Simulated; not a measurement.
# OSe, r2SCAN: a self-consistent calculation at fixed positions

Program: an electronic-structure code (development build), plane waves with its own PAW datasets. The cell is a known structure type with other elements put in, at an estimated volume. It was generated, and needn't be a real material.

## Input

Lengths are in Å, energies in eV and positions fractional. Keys for the starting density, mixing and convergence are left out.

```yaml
crystal:
  lattice:
    - [3.158477, 0.0, 0.0]
    - [0.0, 3.158477, 0.0]
    - [0.0, 0.0, 3.158477]
  atoms:
    - { symbol: O, position: [0.0, 0.0, 0.0] }
    - { symbol: Se, position: [0.5, 0.5, 0.5] }
kpoints:
  mp_grid: { grid: [6, 6, 6], shift: [0.5, 0.5, 0.5] }
magnetization:
  spin_polarized: false
scf:
  occupations: { method: fermi_dirac }
  lower_state_search: "off"
hamiltonian:
  pseudopotentials: { kind: paw }
  xc: r2scan
basis:
  ecutwfc: 500
```

## Result

- Free energy: -6041.5716 eV per cell, -3020.7858 eV per atom (its zero depends on the PAW datasets)
- Energy extrapolated to zero smearing: -6041.5483 eV per cell
- Valence electrons: 22
- k-points at the start of the run: 10
- Spin: not polarised

Electrons near each atom are the smooth valence density's integral over a sphere (radii in Å: O 0.95, Se 1.40). The spheres may overlap, only waves up to 11 Å⁻¹ are summed, and the values aren't ionic charges.

| Atom | Electrons |
|---|---|
| O 1 | 5.30 |
| Se 2 | 14.38 |

Long-wave Fourier components of the smooth valence density, as its integral over the cell times exp(-iG·r), in electrons:

| h k l | d, Å | Re | Im |
|---|---|---|---|
| 0 0 1 | 3.159 | -6.48 | 0.00 |
| 0 1 0 | 3.159 | -6.48 | 0.00 |
| 1 0 0 | 3.159 | -6.48 | 0.00 |
| 0 1 1 | 2.233 | 11.9 | 0.00 |
| 0 1 -1 | 2.233 | 11.9 | 0.00 |
| 1 0 1 | 2.233 | 11.9 | 0.00 |
| 1 0 -1 | 2.233 | 11.9 | 0.00 |
| 1 1 0 | 2.233 | 11.9 | 0.00 |
| 1 -1 0 | 2.233 | 11.9 | 0.00 |
| 1 1 1 | 1.823 | -4.59 | 0.00 |
| 1 1 -1 | 1.823 | -4.59 | 0.00 |
| 1 -1 1 | 1.823 | -4.59 | 0.00 |
| 1 -1 -1 | 1.823 | -4.59 | 0.00 |
| 0 0 2 | 1.579 | 7.99 | 0.00 |

This state isn't known to be the ground state.
